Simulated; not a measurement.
# C2SnH8, PBE: a self-consistent calculation at fixed positions

Program: an electronic-structure code (development build), plane waves with its own PAW datasets. The system is an isolated atom, molecule or cluster in a periodic box.

## Input

Lengths are in Å, energies in eV and positions fractional. Keys for the starting density, mixing and convergence are left out.

```yaml
crystal:
  lattice:
    - [13.524885, 0.0, 0.0]
    - [0.0, 15.123771, 0.0]
    - [0.0, 0.0, 13.317808]
  atoms:
    - { symbol: C, position: [0.554092521, 0.577999193, 0.432652237] }
    - { symbol: C, position: [0.536242267, 0.542041273, 0.538417403] }
    - { symbol: Sn, position: [0.49138927, 0.413114284, 0.540596037] }
    - { symbol: H, position: [0.489607307, 0.579541258, 0.396628659] }
    - { symbol: H, position: [0.575796821, 0.650733652, 0.440728845] }
    - { symbol: H, position: [0.609444048, 0.545472349, 0.402516115] }
    - { symbol: H, position: [0.478479847, 0.587582419, 0.582513958] }
    - { symbol: H, position: [0.601297379, 0.557299619, 0.5856685] }
    - { symbol: H, position: [0.582487483, 0.349266348, 0.59514635] }
    - { symbol: H, position: [0.390555952, 0.400395501, 0.603371341] }
    - { symbol: H, position: [0.478134156, 0.378403837, 0.419507346] }
kpoints:
  mp_grid: { grid: [1, 1, 1], shift: [0.0, 0.0, 0.0] }
magnetization:
  spin_polarized: false
scf:
  occupations: { method: fermi_dirac }
  lower_state_search: "off"
hamiltonian:
  pseudopotentials: { kind: paw }
  xc: pbe
basis:
  ecutwfc: 420
```

## Result

- Free energy: -6651.9563 eV per cell, -604.7233 eV per atom (its zero depends on the PAW datasets)
- Energy extrapolated to zero smearing: -6651.9563 eV per cell
- Valence electrons: 30
- k-points at the start of the run: 1
- Spin: not polarised

Electrons near each atom are the smooth valence density's integral over a sphere (radii in Å: C 1.06, Sn 1.40, H 0.66). The spheres may overlap, only waves up to 11 Å⁻¹ are summed, and the values aren't ionic charges.

| Atom | Electrons |
|---|---|
| C 1 | 4.80 |
| C 2 | 4.39 |
| Sn 3 | 12.78 |
| H 4 | 1.01 |
| H 5 | 0.82 |
| H 6 | 1.03 |
| H 7 | 0.77 |
| H 8 | 0.86 |
| H 9 | 0.66 |
| H 10 | 0.71 |
| H 11 | 0.66 |

Long-wave Fourier components of the smooth valence density, as its integral over the cell times exp(-iG·r), in electrons:

| h k l | d, Å | Re | Im |
|---|---|---|---|
| 0 1 0 | 15.124 | -25.1 | -3.93 |
| 1 0 0 | 13.525 | -27.9 | 2.63 |
| 0 0 1 | 13.318 | -27.0 | 2.89 |
| 1 1 0 | 10.082 | 21.5 | 1.64 |
| 1 -1 0 | 10.082 | 25.3 | -6.10 |
| 0 1 1 | 9.995 | 25.6 | 1.29 |
| 0 1 -1 | 9.995 | 19.6 | 6.12 |
| 1 0 1 | 9.489 | 26.0 | -5.04 |
| 1 0 -1 | 9.489 | 24.5 | 0.38 |
| 1 1 1 | 8.038 | -22.9 | 0.90 |
| 1 1 -1 | 8.038 | -16.1 | -4.26 |
| 1 -1 1 | 8.038 | -20.8 | 7.62 |
| 1 -1 -1 | 8.038 | -24.9 | 3.66 |
| 0 2 0 | 7.562 | 13.1 | 5.46 |

This state isn't known to be the ground state.
